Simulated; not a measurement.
# Cl6K2Mn, revPBE: a self-consistent calculation at fixed positions

Program: an electronic-structure code (development build), plane waves with its own PAW datasets. The cell is a slab in vacuum. It was generated, and needn't be a real material.

## Input

Lengths are in Å, energies in eV and positions fractional. Keys for the starting density, mixing and convergence are left out.

```yaml
crystal:
  lattice:
    - [6.779924, 0.0, 0.0]
    - [-0.17755, -9.585893, 0.0]
    - [0.0, 0.0, 18.85147485]
  atoms:
    - { symbol: Cl, position: [0.120787, 0.878866, 0.45311074] }
    - { symbol: Cl, position: [0.397838, 0.616173, 0.54779919] }
    - { symbol: Cl, position: [0.153546, 0.380982, 0.46180359] }
    - { symbol: Cl, position: [0.386906, 0.145676, 0.54565277] }
    - { symbol: Cl, position: [0.628845, 0.380564, 0.46111665] }
    - { symbol: Cl, position: [0.647945, 0.882484, 0.4508931] }
    - { symbol: K, position: [0.888319, 0.623132, 0.5491069] }
    - { symbol: K, position: [0.893757, 0.125212, 0.54512696] }
    - { symbol: Mn, position: [0.387527, 0.375516, 0.548794] }
kpoints:
  mp_grid: { grid: [3, 2, 1], shift: [0.0, 0.5, 0.0] }
magnetization:
  spin_polarized: false
scf:
  occupations: { method: fermi_dirac }
  lower_state_search: "off"
hamiltonian:
  pseudopotentials: { kind: paw }
  xc: revpbe
efield:
  axis: 3
  dipole_correction: true
basis:
  ecutwfc: 420
```

## Result

- Free energy: -13483.8971 eV per cell, -1498.2108 eV per atom (its zero depends on the PAW datasets)
- Energy extrapolated to zero smearing: -13483.6771 eV per cell
- Valence electrons: 75
- k-points at the start of the run: 3
- Spin: not polarised

Electrons near each atom are the smooth valence density's integral over a sphere (radii in Å: Cl 1.28, K 1.40, Mn 1.40). The spheres may overlap, only waves up to 11 Å⁻¹ are summed, and the values aren't ionic charges.

| Atom | Electrons |
|---|---|
| Cl 1 | 6.01 |
| Cl 2 | 6.17 |
| Cl 3 | 6.15 |
| Cl 4 | 6.21 |
| Cl 5 | 6.14 |
| Cl 6 | 6.00 |
| K 7 | 7.78 |
| K 8 | 7.79 |
| Mn 9 | 14.46 |

Long-wave Fourier components of the smooth valence density, as the integral over the cell of the density times exp(-iG·r), in electrons:

| h k l | d, Å | Re | Im |
|---|---|---|---|
| 0 0 1 | 18.852 | -70.7 | 5.81 |
| 0 1 0 | 9.586 | -10.9 | -10.7 |
| 0 0 2 | 9.426 | 58.9 | -10.7 |
| 0 1 1 | 8.545 | 13.9 | 6.26 |
| 0 1 -1 | 8.545 | 6.80 | 14.4 |
| 1 0 0 | 6.779 | -8.38 | -7.02 |
| 0 1 2 | 6.721 | -15.5 | -1.87 |
| 0 1 -2 | 6.721 | -2.42 | -16.5 |
| 1 0 1 | 6.379 | 10.1 | 4.02 |
| 1 0 -1 | 6.379 | 5.48 | 9.16 |
| 0 0 3 | 6.284 | -42.0 | 14.1 |
| 1 -1 0 | 5.584 | 16.5 | -1.17 |
| 1 0 2 | 5.503 | -10.5 | -0.78 |
| 1 0 -2 | 5.503 | -2.08 | -10.1 |

This state isn't known to be the ground state. Spin polarisation was switched off, and a magnetic state may lie much lower.
